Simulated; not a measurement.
# Ce2N3, r2SCAN: a self-consistent calculation at fixed positions

Program: an electronic-structure code (development build), plane waves with its own PAW datasets. The cell is a known structure type with other elements put in, at an estimated volume. It was generated, and needn't be a real material.

## Input

Lengths are in Å, energies in eV and positions fractional. Keys for the starting density, mixing and convergence are left out.

```yaml
crystal:
  lattice:
    - [1.97287, 3.417109, 0.0]
    - [-1.97287, 3.417109, 0.0]
    - [0.0, 0.0, 6.280484]
  atoms:
    - { symbol: Ce, position: [0.3333, 0.3334, 0.24168] }
    - { symbol: Ce, position: [0.6667, 0.6666, 0.75832] }
    - { symbol: "N", position: [0.0, 0.0, 0.0] }
    - { symbol: "N", position: [0.3333, 0.3334, 0.64973] }
    - { symbol: "N", position: [0.6667, 0.6666, 0.35027] }
kpoints:
  mp_grid: { grid: [5, 5, 3], shift: [0.0, 0.0, 0.5] }
magnetization:
  spin_polarized: false
scf:
  occupations: { method: cold, width: 0.0774 }
  lower_state_search: standard
hamiltonian:
  pseudopotentials: { kind: paw }
  xc: r2scan
basis:
  ecutwfc: 500
```

## Result

- Free energy: -14339.4605 eV per cell, -2867.8921 eV per atom (its zero depends on the PAW datasets)
- Energy extrapolated to zero smearing: -14339.4591 eV per cell
- Valence electrons: 39
- k-points at the start of the run: 24
- Spin: not polarised

Electrons near each atom are the smooth valence density's integral over a sphere (radii in Å: Ce 1.40, N 1.02). The spheres may overlap, only waves up to 11 Å⁻¹ are summed, and the values aren't ionic charges.

| Atom | Electrons |
|---|---|
| Ce 1 | 9.29 |
| Ce 2 | 9.29 |
| N 3 | 4.59 |
| N 4 | 4.74 |
| N 5 | 4.74 |

Long-wave Fourier components of the smooth valence density, as its integral over the cell times exp(-iG·r), in electrons:

| h k l | d, Å | Re | Im |
|---|---|---|---|
| 0 0 1 | 6.280 | 0.11 | 0.00 |
| 0 1 0 | 3.417 | -5.52 | 0.00 |
| 1 0 0 | 3.417 | -5.51 | 0.00 |
| 1 1 0 | 3.417 | -5.51 | 0.00 |
| 0 0 2 | 3.140 | -8.40 | 0.00 |
| 0 1 1 | 3.002 | 2.40 | 0.00 |
| 0 1 -1 | 3.002 | 8.25 | 0.00 |
| 1 0 1 | 3.002 | 2.39 | 0.00 |
| 1 0 -1 | 3.002 | 8.25 | 0.00 |
| 1 1 1 | 3.002 | 8.25 | 0.00 |
| 1 1 -1 | 3.002 | 2.39 | 0.00 |
| 0 1 2 | 2.312 | 1.15 | 0.00 |
| 0 1 -2 | 2.312 | 10.6 | 0.00 |
| 1 0 2 | 2.312 | 1.15 | 0.00 |

This state isn't known to be the ground state.
